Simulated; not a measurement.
# KZnF6Cl2, PBE: a self-consistent calculation at fixed positions

Program: an electronic-structure code (development build), plane waves with its own PAW datasets. The cell is a known structure type with other elements put in, then strained and with its atoms displaced. It was generated, and needn't be a real material.

## Input

Lengths are in Å, energies in eV and positions fractional. Keys for the starting density, mixing and convergence are left out.

```yaml
crystal:
  lattice:
    - [0.090988, 4.429922, 4.333669]
    - [4.51426, 0.021374, 4.403283]
    - [4.435391, 4.420668, 0.100242]
  atoms:
    - { symbol: K, position: [0.476806, 0.50777, 0.497569] }
    - { symbol: Zn, position: [0.998368, 0.996786, 0.99979] }
    - { symbol: F, position: [0.793678, 0.240762, 0.202018] }
    - { symbol: F, position: [0.218009, 0.776987, 0.182992] }
    - { symbol: F, position: [0.201142, 0.75333, 0.813652] }
    - { symbol: F, position: [0.73961, 0.207292, 0.777595] }
    - { symbol: F, position: [0.224857, 0.204671, 0.769846] }
    - { symbol: F, position: [0.817615, 0.782271, 0.197308] }
    - { symbol: Cl, position: [0.234297, 0.268065, 0.288467] }
    - { symbol: Cl, position: [0.721085, 0.810109, 0.734105] }
kpoints:
  mp_grid: { grid: [4, 4, 4], shift: [0.5, 0.0, 0.5] }
magnetization:
  spin_polarized: false
scf:
  occupations: { method: fermi_dirac, width: 0.0143 }
  lower_state_search: "off"
hamiltonian:
  pseudopotentials: { kind: paw }
  xc: pbe
basis:
  ecutwfc: 420
```

## Result

- Free energy: -11857.1854 eV per cell, -1185.7185 eV per atom (its zero depends on the PAW datasets)
- Energy extrapolated to zero smearing: -11857.1711 eV per cell
- Valence electrons: 77
- k-points at the start of the run: 32
- Spin: not polarised

Electrons near each atom are the smooth valence density's integral over a sphere (radii in Å: K 1.40, Zn 1.40, F 0.96, Cl 1.28). The spheres may overlap, only waves up to 11 Å⁻¹ are summed, and the values aren't ionic charges.

| Atom | Electrons |
|---|---|
| K 1 | 7.92 |
| Zn 2 | 12.86 |
| F 3 | 6.56 |
| F 4 | 6.63 |
| F 5 | 6.57 |
| F 6 | 6.53 |
| F 7 | 6.60 |
| F 8 | 6.66 |
| Cl 9 | 5.73 |
| Cl 10 | 5.73 |

Long-wave Fourier components of the smooth valence density, as its integral over the cell times exp(-iG·r), in electrons:

| h k l | d, Å | Re | Im |
|---|---|---|---|
| 1 1 1 | 5.147 | 10.9 | -0.04 |
| 0 1 0 | 5.114 | 10.8 | 0.48 |
| 1 0 0 | 5.006 | 10.9 | -1.29 |
| 0 0 1 | 4.991 | 12.3 | 0.54 |
| 0 1 1 | 4.427 | 20.0 | 7.35 |
| 1 0 1 | 4.415 | 20.3 | -3.28 |
| 1 1 0 | 4.316 | 20.0 | 5.59 |
| 1 2 1 | 3.152 | 10.1 | 1.21 |
| 1 1 2 | 3.130 | 12.1 | -3.05 |
| 1 -1 0 | 3.122 | 9.73 | 0.74 |
| 2 1 1 | 3.097 | 12.3 | -2.03 |
| 0 1 -1 | 3.075 | 11.1 | 0.75 |
| 1 0 -1 | 3.032 | 12.6 | 3.91 |
| 1 2 2 | 2.695 | 3.05 | 2.17 |

This state isn't known to be the ground state.
